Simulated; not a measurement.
# Ir3Ho, RPBE: a self-consistent calculation at fixed positions

Program: an electronic-structure code (development build), plane waves with its own PAW datasets. The cell is a known structure type with other elements put in, then strained and with its atoms displaced. It was generated, and needn't be a real material.

## Input

Lengths are in Å, energies in eV and positions fractional. Keys for the starting density, mixing and convergence are left out.

```yaml
crystal:
  lattice:
    - [3.835397, 0.006963, -0.005842]
    - [0.006963, 3.81802, 0.002361]
    - [-0.005842, 0.002361, 3.822792]
  atoms:
    - { symbol: Ir, position: [0.003875, 0.493242, 0.497845] }
    - { symbol: Ir, position: [0.502747, 0.989268, 0.493999] }
    - { symbol: Ir, position: [0.494154, 0.488079, 0.005714] }
    - { symbol: Ho, position: [0.992118, 0.999028, 0.018897] }
kpoints:
  mp_grid: { grid: [5, 5, 5], shift: [0.5, 0.5, 0.0] }
magnetization:
  spin_polarized: false
scf:
  occupations: { method: fermi_dirac }
  lower_state_search: "off"
hamiltonian:
  pseudopotentials: { kind: paw }
  xc: rpbe
basis:
  ecutwfc: 420
```

## Result

- Free energy: -47174.2548 eV per cell, -11793.5637 eV per atom (its zero depends on the PAW datasets)
- Energy extrapolated to zero smearing: -47173.9835 eV per cell
- Valence electrons: 72
- k-points at the start of the run: 63
- Spin: not polarised

Electrons near each atom are the smooth valence density's integral over a sphere (radii in Å: Ir 1.40, Ho 1.40). The spheres may overlap, only waves up to 11 Å⁻¹ are summed, and the values aren't ionic charges.

| Atom | Electrons |
|---|---|
| Ir 1 | 16.41 |
| Ir 2 | 16.41 |
| Ir 3 | 16.41 |
| Ho 4 | 19.89 |

Long-wave Fourier components of the smooth valence density, as its integral over the cell times exp(-iG·r), in electrons:

| h k l | d, Å | Re | Im |
|---|---|---|---|
| 1 0 0 | 3.835 | 3.70 | 0.25 |
| 0 0 1 | 3.823 | 3.60 | -2.94 |
| 0 1 0 | 3.818 | 3.73 | -0.51 |
| 1 0 -1 | 2.712 | 3.49 | 1.32 |
| 1 1 0 | 2.711 | 3.59 | 1.09 |
| 1 0 1 | 2.703 | 3.62 | -0.60 |
| 0 1 1 | 2.703 | 3.61 | -2.21 |
| 1 -1 0 | 2.701 | 3.68 | 1.56 |
| 0 1 -1 | 2.700 | 3.61 | 0.57 |
| 1 1 -1 | 2.213 | 30.4 | 2.91 |
| 1 1 1 | 2.210 | 30.5 | 0.66 |
| 1 -1 -1 | 2.209 | 30.4 | 0.30 |
| 1 -1 1 | 2.203 | 30.4 | -1.95 |
| 2 0 0 | 1.918 | 24.4 | 0.81 |

This state isn't known to be the ground state.
